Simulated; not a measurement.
# Mn4V2Ga2, a composed functional: a self-consistent calculation at fixed positions

Program: an electronic-structure code (development build), plane waves with its own PAW datasets. The cell is strained, with displaced atoms. It was generated, and needn't be a real material.

## Input

Lengths are in Å, energies in eV and positions fractional. Keys for the starting density, mixing and convergence are left out.

```yaml
crystal:
  lattice:
    - [-3.211871, -0.024157, 2.808833]
    - [3.244891, 0.12198, 2.841852]
    - [0.146137, 6.145128, 0.097823]
  atoms:
    - { symbol: Mn, position: [0.999729, 0.516411, 0.251255] }
    - { symbol: Mn, position: [0.492792, 0.993565, 0.755177] }
    - { symbol: Mn, position: [0.001816, 0.508153, 0.751766] }
    - { symbol: Mn, position: [0.503997, 0.011503, 0.251157] }
    - { symbol: V, position: [0.014903, 0.997518, 0.50439] }
    - { symbol: V, position: [0.503922, 0.497916, 0.998601] }
    - { symbol: Ga, position: [0.000821, 0.984946, 0.998155] }
    - { symbol: Ga, position: [0.479706, 0.497492, 0.496542] }
kpoints:
  mp_grid: { grid: [3, 3, 2], shift: [0, 0, 0] }
magnetization:
  spin_polarized: false
scf:
  occupations: { method: fermi_dirac }
hamiltonian:
  pseudopotentials: { kind: paw }
  xc:
    exchange: hjs_pbesol
    correlation: pbesol
    exx: { coeff: 0.24, omega: 0.194 }
basis:
  ecutwfc: 420
```

## Result

The hybrid ran on the mesh above. Its free energy and density were then corrected to a 4×4×3 mesh, by adding the change that a PBEsol run showed between the two meshes.

- Free energy: -28789.5503 eV per cell, -3598.6938 eV per atom (its zero depends on the PAW datasets)
- Valence electrons: 112
- k-points at the start of the run: 10
- Spin: not polarised

Electrons near each atom are the smooth valence density's integral over a sphere (radii in Å: Mn 1.40, V 1.40, Ga 1.40). The spheres may overlap, only waves up to 11 Å⁻¹ are summed, and the values aren't ionic charges.

| Atom | Electrons |
|---|---|
| Mn 1 | 14.62 |
| Mn 2 | 14.65 |
| Mn 3 | 14.64 |
| Mn 4 | 14.61 |
| V 5 | 12.18 |
| V 6 | 12.19 |
| Ga 7 | 12.32 |
| Ga 8 | 12.30 |

Long-wave Fourier components of the smooth valence density, as the integral over the cell of the density times exp(-iG·r), in electrons:

| h k l | d, Å | Re | Im |
|---|---|---|---|
| 0 0 1 | 6.138 | 0.40 | 0.29 |
| 0 1 0 | 4.270 | -0.01 | 2.42 |
| 1 0 0 | 4.229 | 0.06 | -2.50 |
| 0 1 1 | 3.600 | 0.74 | 1.31 |
| 1 0 -1 | 3.492 | 0.09 | 1.79 |
| 1 0 1 | 3.473 | 1.98 | 2.80 |
| 0 1 -1 | 3.418 | 2.27 | 0.35 |
| 1 -1 0 | 3.226 | -7.26 | -3.34 |
| 0 0 2 | 3.069 | -7.06 | 1.54 |
| 1 -1 -1 | 2.911 | 0.81 | -1.47 |
| 1 1 0 | 2.824 | -6.57 | 3.10 |
| 1 -1 1 | 2.803 | -1.24 | -1.15 |
| 1 1 1 | 2.598 | 1.94 | 0.15 |
| 0 1 2 | 2.560 | -0.10 | -0.79 |

This state isn't known to be the ground state. Spin polarisation was switched off, and a magnetic state may lie much lower.
